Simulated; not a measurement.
# SeHo, PBE: a self-consistent calculation at fixed positions

Program: an electronic-structure code (development build), plane waves with its own PAW datasets. The cell is a known structure type with other elements put in, then strained and with its atoms displaced. It was generated, and needn't be a real material.

## Input

Lengths are in Å, energies in eV and positions fractional. Keys for the starting density, mixing and convergence are left out.

```yaml
crystal:
  lattice:
    - [0.00654, 2.880151, 2.863408]
    - [2.914113, -0.008628, 2.878576]
    - [2.962132, 2.943337, -0.056646]
  atoms:
    - { symbol: Se, position: [0.470544, 0.46114, 0.507419] }
    - { symbol: Ho, position: [0.901004, 0.082576, 0.013784] }
kpoints:
  mp_grid: { grid: [5, 5, 5], shift: [0.5, 0.0, 0.5] }
magnetization:
  spin_polarized: false
scf:
  occupations: { method: fermi_dirac }
  lower_state_search: "off"
hamiltonian:
  pseudopotentials: { kind: paw }
  xc: pbe
basis:
  ecutwfc: 420
```

## Result

- Free energy: -16789.6631 eV per cell, -8394.8315 eV per atom (its zero depends on the PAW datasets)
- Energy extrapolated to zero smearing: -16789.3262 eV per cell
- Valence electrons: 37
- k-points at the start of the run: 63
- Spin: not polarised

Electrons near each atom are the smooth valence density's integral over a sphere (radii in Å: Se 1.40, Ho 1.40). The spheres may overlap, only waves up to 11 Å⁻¹ are summed, and the values aren't ionic charges.

| Atom | Electrons |
|---|---|
| Se 1 | 15.25 |
| Ho 2 | 19.07 |

Long-wave Fourier components of the smooth valence density, as its integral over the cell times exp(-iG·r), in electrons:

| h k l | d, Å | Re | Im |
|---|---|---|---|
| 0 0 1 | 3.433 | 2.88 | -0.73 |
| 0 1 0 | 3.358 | 1.33 | -10.1 |
| 1 1 1 | 3.344 | 3.74 | -4.15 |
| 1 0 0 | 3.335 | 0.35 | 6.36 |
| 0 1 1 | 2.934 | 21.6 | -5.51 |
| 1 0 1 | 2.915 | 22.1 | 8.30 |
| 1 1 0 | 2.898 | 23.0 | 5.83 |
| 1 1 2 | 2.087 | 17.5 | 1.97 |
| 0 1 -1 | 2.081 | 16.7 | -1.83 |
| 1 0 -1 | 2.076 | 15.3 | 8.27 |
| 1 -1 0 | 2.049 | 12.0 | 8.38 |
| 1 2 1 | 2.048 | 15.0 | -0.02 |
| 2 1 1 | 2.031 | 14.4 | 9.98 |
| 0 1 2 | 1.786 | -0.44 | -6.22 |

This state isn't known to be the ground state.
